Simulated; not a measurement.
# GdSi2Rh3, a composed functional: a self-consistent calculation at fixed positions

Program: an electronic-structure code (development build), plane waves with its own PAW datasets. The cell is a known structure type with other elements put in, at an estimated volume. It was generated, and needn't be a real material.

## Input

Lengths are in Å, energies in eV and positions fractional. Keys for the starting density, mixing and convergence are left out.

```yaml
crystal:
  lattice:
    - [5.826727, 0.0, 0.0]
    - [-2.913363, 5.046096, 0.0]
    - [0.0, 0.0, 3.207723]
  atoms:
    - { symbol: Gd, position: [0.0, 0.0, 0.0] }
    - { symbol: Si, position: [0.3333, 0.6667, 0.0] }
    - { symbol: Si, position: [0.6666, 0.3333, 0.0] }
    - { symbol: Rh, position: [0.5, 0.0, 0.5] }
    - { symbol: Rh, position: [0.5, 0.5, 0.5] }
    - { symbol: Rh, position: [0.0, 0.5, 0.5] }
kpoints:
  mp_grid: { grid: [2, 2, 4], shift: [0, 0, 0] }
magnetization:
  spin_polarized: false
scf:
  occupations: { method: gaussian, width: 0.2353 }
hamiltonian:
  pseudopotentials: { kind: paw }
  xc:
    exchange: hjs_pbesol
    correlation: pbesol
    exx: { coeff: 0.159, omega: 0.284 }
basis:
  ecutwfc: 420
```

## Result

The hybrid ran on the mesh above. Its free energy and density were then corrected to a 4×4×6 mesh, by adding the change that a PBEsol run showed between the two meshes.

- Free energy: -29545.8188 eV per cell, -4924.3031 eV per atom (its zero depends on the PAW datasets)
- Valence electrons: 77
- Spin: not polarised

Electrons near each atom are the smooth valence density's integral over a sphere (radii in Å: Gd 1.40, Si 1.40, Rh 1.40). The spheres may overlap, only waves up to 11 Å⁻¹ are summed, and the values aren't ionic charges.

| Atom | Electrons |
|---|---|
| Gd 1 | 15.84 |
| Si 2 | 4.31 |
| Si 3 | 4.31 |
| Rh 4 | 16.72 |
| Rh 5 | 16.72 |
| Rh 6 | 16.72 |

Long-wave Fourier components of the smooth valence density, as its integral over the cell times exp(-iG·r), in electrons:

| h k l | d, Å | Re | Im |
|---|---|---|---|
| 0 1 0 | 5.046 | -2.44 | 0.00 |
| 1 0 0 | 5.046 | -2.44 | 0.00 |
| 1 -1 0 | 5.046 | -2.44 | 0.00 |
| 0 0 1 | 3.208 | -20.2 | 0.00 |
| 1 -2 0 | 2.913 | 1.61 | 0.00 |
| 1 1 0 | 2.913 | 1.60 | 0.00 |
| 2 -1 0 | 2.913 | 1.60 | 0.00 |
| 0 1 1 | 2.707 | 18.6 | 0.00 |
| 0 1 -1 | 2.707 | 18.6 | 0.00 |
| 1 0 1 | 2.707 | 18.6 | 0.00 |
| 1 0 -1 | 2.707 | 18.6 | 0.00 |
| 1 -1 1 | 2.707 | 18.6 | 0.00 |
| 1 -1 -1 | 2.707 | 18.6 | 0.00 |
| 0 2 0 | 2.523 | 35.5 | 0.00 |

A later search on this cell and these settings reached a lower state, so the state above isn't the ground state.
